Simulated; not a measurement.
# Cs2OCl6, r2SCAN with spin-orbit coupling: a self-consistent calculation at fixed positions

Program: an electronic-structure code (development build), plane waves with its own PAW datasets. The cell is a known structure type with other elements put in, at an estimated volume. It was generated, and needn't be a real material.

## Input

Lengths are in Å, energies in eV and positions fractional. Keys for the starting density, mixing and convergence are left out.

```yaml
crystal:
  lattice:
    - [0.0, 5.046926, 5.046926]
    - [5.046926, 0.0, 5.046926]
    - [5.046926, 5.046926, 0.0]
  atoms:
    - { symbol: Cs, position: [0.25, 0.25, 0.25] }
    - { symbol: Cs, position: [0.75, 0.75, 0.75] }
    - { symbol: O, position: [0.0, 0.0, 0.0] }
    - { symbol: Cl, position: [0.76, 0.24, 0.24] }
    - { symbol: Cl, position: [0.24, 0.76, 0.24] }
    - { symbol: Cl, position: [0.24, 0.76, 0.76] }
    - { symbol: Cl, position: [0.76, 0.24, 0.76] }
    - { symbol: Cl, position: [0.24, 0.24, 0.76] }
    - { symbol: Cl, position: [0.76, 0.76, 0.24] }
kpoints:
  mp_grid: { grid: [3, 3, 3], shift: [0.0, 0.0, 0.0] }
magnetization:
  noncollinear: true
  spin_orbit: true
scf:
  occupations: { method: fermi_dirac }
hamiltonian:
  pseudopotentials: { kind: paw_fr }
  xc: r2scan
basis:
  ecutwfc: 500
```

## Result

- Free energy: -18416.2263 eV per cell, -2046.2474 eV per atom (its zero depends on the PAW datasets)
- Energy extrapolated to zero smearing: -18416.1643 eV per cell
- Valence electrons: 66
- k-points at the start of the run: 4
- Spin: spinor wavefunctions, with every site's spin moment under 0.01 μB

Electrons near each atom are the smooth valence density's integral over a sphere (radii in Å: Cs 1.40, O 0.95, Cl 1.28). The spheres may overlap, only waves up to 11 Å⁻¹ are summed, and the values aren't ionic charges.

| Atom | Electrons |
|---|---|
| Cs 1 | 6.70 |
| Cs 2 | 6.70 |
| O 3 | 5.09 |
| Cl 4 | 5.99 |
| Cl 5 | 5.99 |
| Cl 6 | 5.99 |
| Cl 7 | 5.99 |
| Cl 8 | 5.99 |
| Cl 9 | 5.99 |

Long-wave Fourier components of the smooth valence density, as its integral over the cell times exp(-iG·r), in electrons:

| h k l | d, Å | Re | Im |
|---|---|---|---|
| 0 0 1 | 5.828 | 7.63 | 0.00 |
| 0 1 0 | 5.828 | 7.63 | 0.00 |
| 1 0 0 | 5.828 | 7.63 | 0.00 |
| 1 1 1 | 5.828 | 7.63 | 0.00 |
| 0 1 1 | 5.047 | 4.46 | 0.00 |
| 1 0 1 | 5.047 | 4.46 | 0.00 |
| 1 1 0 | 5.047 | 4.46 | 0.00 |
| 0 1 -1 | 3.569 | 4.11 | 0.00 |
| 1 0 -1 | 3.569 | 4.11 | 0.00 |
| 1 1 2 | 3.569 | 4.11 | 0.00 |
| 1 2 1 | 3.569 | 4.11 | 0.00 |
| 1 -1 0 | 3.569 | 4.11 | 0.00 |
| 2 1 1 | 3.569 | 4.11 | 0.00 |
| 0 1 2 | 3.043 | 3.77 | 0.00 |

A later search on this cell and these settings reached a lower state, so the state above isn't the ground state.
